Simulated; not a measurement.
# Ga5UNi, a composed functional +U: a self-consistent calculation at fixed positions

Program: an electronic-structure code (development build), plane waves with its own PAW datasets. The cell matches entry 1527880 of the Crystallography Open Database, at 1.003 times its volume per atom.

## Input

Lengths are in Å, energies in eV and positions fractional. Keys for the starting density, mixing and convergence are left out.

```yaml
crystal:
  lattice:
    - [4.235753, 0.0, 0.0]
    - [0.0, 4.235753, 0.0]
    - [0.0, 0.0, 6.781609]
  atoms:
    - { symbol: Ga, position: [0.0, 0.5, 0.3129] }
    - { symbol: Ga, position: [0.5, 0.0, 0.3129] }
    - { symbol: Ga, position: [0.0, 0.5, 0.6871] }
    - { symbol: Ga, position: [0.5, 0.0, 0.6871] }
    - { symbol: Ga, position: [0.5, 0.5, 0.0] }
    - { symbol: U, position: [0.0, 0.0, 0.0] }
    - { symbol: Ni, position: [0.0, 0.0, 0.5] }
kpoints:
  mp_grid: { grid: [4, 4, 3], shift: [0.0, 0.0, 0.0] }
magnetization:
  spin_polarized: false
scf:
  occupations: { method: methfessel_paxton, width: 0.1437 }
hamiltonian:
  pseudopotentials: { kind: paw }
  xc: { exchange: { b88: 0.42, rpw86: 0.58 }, correlation: lyp }
  hubbard:
    projectors: all-electron-ortho-atomic
    sites: [{ species: Ga, l: d, u_eff: 7.99 }]
basis:
  ecutwfc: 420
```

## Result

- Free energy: -39035.1784 eV per cell, -5576.4541 eV per atom (its zero depends on the PAW datasets)
- Energy extrapolated to zero smearing: -39035.1759 eV per cell
- Valence electrons: 97
- k-points at the start of the run: 12
- Spin: not polarised

Electrons near each atom are the smooth valence density's integral over a sphere (radii in Å: Ga 1.40, U 1.40, Ni 1.38). The spheres may overlap, only waves up to 11 Å⁻¹ are summed, and the values aren't ionic charges.

| Atom | Electrons |
|---|---|
| Ga 1 | 12.22 |
| Ga 2 | 12.22 |
| Ga 3 | 12.22 |
| Ga 4 | 12.22 |
| Ga 5 | 12.10 |
| U 6 | 10.91 |
| Ni 7 | 18.05 |

Eigenvalues of the Hubbard occupation matrices (for one spin):

- Ga 1 3d: 1.00 1.00 1.00 1.00 1.00
- Ga 2 3d: 1.00 1.00 1.00 1.00 1.00
- Ga 3 3d: 1.00 1.00 1.00 1.00 1.00
- Ga 4 3d: 1.00 1.00 1.00 1.00 1.00
- Ga 5 3d: 1.00 1.00 1.00 1.00 1.00

Long-wave Fourier components of the smooth valence density, as the integral over the cell of the density times exp(-iG·r), in electrons:

| h k l | d, Å | Re | Im |
|---|---|---|---|
| 0 0 1 | 6.782 | -11.9 | 0.00 |
| 0 1 0 | 4.236 | 13.4 | 0.00 |
| 1 0 0 | 4.236 | 13.4 | 0.00 |
| 0 1 1 | 3.593 | -17.7 | 0.00 |
| 0 1 -1 | 3.593 | -17.7 | 0.00 |
| 1 0 1 | 3.593 | -17.7 | 0.00 |
| 1 0 -1 | 3.593 | -17.7 | 0.00 |
| 0 0 2 | 3.391 | 3.43 | 0.00 |
| 1 1 0 | 2.995 | -8.39 | 0.00 |
| 1 -1 0 | 2.995 | -8.39 | 0.00 |
| 1 1 1 | 2.740 | 13.5 | 0.00 |
| 1 1 -1 | 2.740 | 13.5 | 0.00 |
| 1 -1 1 | 2.740 | 13.5 | 0.00 |
| 1 -1 -1 | 2.740 | 13.5 | 0.00 |

This state isn't known to be the ground state. Spin polarisation was switched off, and a magnetic state may lie much lower.
